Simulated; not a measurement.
# LaO6Ba2Pd, PBE: a self-consistent calculation at fixed positions

Program: an electronic-structure code (development build), plane waves with its own PAW datasets. The cell is a known structure type with other elements put in, then strained and with its atoms displaced. It was generated, and needn't be a real material.

## Input

Lengths are in Å, energies in eV and positions fractional. Keys for the starting density, mixing and convergence are left out.

```yaml
crystal:
  lattice:
    - [2.980281, 3.122525, 4.26748]
    - [2.993415, -2.949103, 4.15224]
    - [6.153482, -0.009852, -0.091522]
  atoms:
    - { symbol: La, position: [0.483758, 0.516602, 0.002611] }
    - { symbol: O, position: [0.21138, 0.72121, 0.302243] }
    - { symbol: O, position: [0.792128, 0.276653, 0.683782] }
    - { symbol: O, position: [0.801896, 0.237236, 0.258285] }
    - { symbol: O, position: [0.186621, 0.746309, 0.774681] }
    - { symbol: Ba, position: [0.760399, 0.75161, 0.235129] }
    - { symbol: Ba, position: [0.238732, 0.246658, 0.76339] }
    - { symbol: Pd, position: [0.983832, 0.006833, 0.489823] }
    - { symbol: O, position: [0.294523, 0.145706, 0.287093] }
    - { symbol: O, position: [0.753191, 0.802864, 0.735134] }
kpoints:
  mp_grid: { grid: [4, 4, 4], shift: [0.5, 0.0, 0.0] }
magnetization:
  spin_polarized: false
scf:
  occupations: { method: gaussian, width: 0.0214 }
  lower_state_search: "off"
hamiltonian:
  pseudopotentials: { kind: paw }
  xc: pbe
basis:
  ecutwfc: 420
```

## Result

- Free energy: -28531.8089 eV per cell, -2853.1809 eV per atom (its zero depends on the PAW datasets)
- Energy extrapolated to zero smearing: -28531.8071 eV per cell
- Valence electrons: 85
- k-points at the start of the run: 32
- Spin: not polarised

Electrons near each atom are the smooth valence density's integral over a sphere (radii in Å: La 1.40, O 0.95, Ba 1.40, Pd 1.40). The spheres may overlap, only waves up to 11 Å⁻¹ are summed, and the values aren't ionic charges.

| Atom | Electrons |
|---|---|
| La 1 | 8.43 |
| O 2 | 5.63 |
| O 3 | 5.59 |
| O 4 | 5.70 |
| O 5 | 5.61 |
| Ba 6 | 7.38 |
| Ba 7 | 7.34 |
| Pd 8 | 18.18 |
| O 9 | 5.60 |
| O 10 | 5.66 |

Long-wave Fourier components of the smooth valence density, as its integral over the cell times exp(-iG·r), in electrons:

| h k l | d, Å | Re | Im |
|---|---|---|---|
| 0 0 1 | 5.070 | -11.6 | -1.16 |
| 1 0 0 | 5.036 | 13.7 | 1.03 |
| 1 1 1 | 4.900 | -12.2 | -1.60 |
| 0 1 0 | 4.847 | 11.3 | 1.03 |
| 0 1 1 | 4.325 | -19.3 | 0.77 |
| 1 0 1 | 4.314 | -19.4 | -1.58 |
| 1 1 0 | 4.251 | 18.9 | 1.44 |
| 1 0 -1 | 3.117 | -14.9 | -3.28 |
| 1 1 2 | 3.075 | 14.2 | 1.28 |
| 1 -1 0 | 3.034 | 11.8 | 0.50 |
| 2 1 1 | 3.033 | -14.7 | -4.99 |
| 0 1 -1 | 3.023 | -14.1 | 4.96 |
| 1 2 1 | 2.953 | -14.9 | 0.28 |
| 0 1 2 | 2.652 | 0.93 | 1.02 |

This state isn't known to be the ground state.
